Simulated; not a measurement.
# Ni2Na2F6, PBE: a self-consistent calculation at fixed positions

Program: an electronic-structure code (development build), plane waves with its own PAW datasets. The cell is strained, with displaced atoms. It was generated, and needn't be a real material.

## Input

Lengths are in Å, energies in eV and positions fractional. Keys for the starting density, mixing and convergence are left out.

```yaml
crystal:
  lattice:
    - [3.066688, 0.128862, -0.079575]
    - [1.319522, -4.920353, 0.052678]
    - [0.194217, 0.136008, -7.309755]
  atoms:
    - { symbol: Ni, position: [0.988742, 0.003907, 0.990504] }
    - { symbol: Ni, position: [0.008313, 0.996696, 0.491085] }
    - { symbol: Na, position: [0.249575, 0.50236, 0.75306] }
    - { symbol: Na, position: [0.73186, 0.507271, 0.248658] }
    - { symbol: F, position: [0.929214, 0.134903, 0.747706] }
    - { symbol: F, position: [0.066078, 0.858966, 0.247575] }
    - { symbol: F, position: [0.644368, 0.737216, 0.940012] }
    - { symbol: F, position: [0.37911, 0.251039, 0.43654] }
    - { symbol: F, position: [0.375412, 0.260878, 0.056875] }
    - { symbol: F, position: [0.625321, 0.74447, 0.554633] }
kpoints:
  mp_grid: { grid: [6, 4, 3], shift: [0.5, 0.0, 0.0] }
magnetization:
  spin_polarized: false
scf:
  occupations: { method: gaussian, width: 0.1353 }
  lower_state_search: "off"
hamiltonian:
  pseudopotentials: { kind: paw }
  xc: pbe
basis:
  ecutwfc: 420
```

## Result

- Free energy: -19504.9838 eV per cell, -1950.4984 eV per atom (its zero depends on the PAW datasets)
- Energy extrapolated to zero smearing: -19504.9171 eV per cell
- Valence electrons: 96
- k-points at the start of the run: 36
- Spin: not polarised

Electrons near each atom are the smooth valence density's integral over a sphere (radii in Å: Ni 1.38, Na 1.40, F 0.96). The spheres may overlap, only waves up to 11 Å⁻¹ are summed, and the values aren't ionic charges.

| Atom | Electrons |
|---|---|
| Ni 1 | 17.75 |
| Ni 2 | 17.89 |
| Na 3 | 8.35 |
| Na 4 | 8.39 |
| F 5 | 6.73 |
| F 6 | 6.73 |
| F 7 | 6.71 |
| F 8 | 6.70 |
| F 9 | 6.70 |
| F 10 | 6.70 |

Long-wave Fourier components of the smooth valence density, as the integral over the cell of the density times exp(-iG·r), in electrons:

| h k l | d, Å | Re | Im |
|---|---|---|---|
| 0 0 1 | 7.299 | 0.26 | -0.17 |
| 0 1 0 | 4.969 | 23.3 | 0.57 |
| 0 1 -1 | 4.174 | -1.61 | -0.85 |
| 0 1 1 | 4.044 | -0.05 | -0.56 |
| 0 0 2 | 3.650 | 20.3 | 3.82 |
| 1 0 0 | 2.991 | 20.9 | 0.92 |
| 0 1 -2 | 2.990 | 32.0 | -3.12 |
| 0 1 2 | 2.895 | 31.8 | 2.42 |
| 1 1 0 | 2.854 | 21.7 | 0.95 |
| 1 0 1 | 2.827 | 3.43 | 2.77 |
| 1 0 -1 | 2.712 | -2.45 | 0.58 |
| 1 1 1 | 2.692 | -3.15 | 1.41 |
| 1 1 -1 | 2.626 | 2.92 | 1.78 |
| 0 2 0 | 2.485 | 15.7 | -1.29 |

This state isn't known to be the ground state. Spin polarisation was switched off, and a magnetic state may lie much lower.
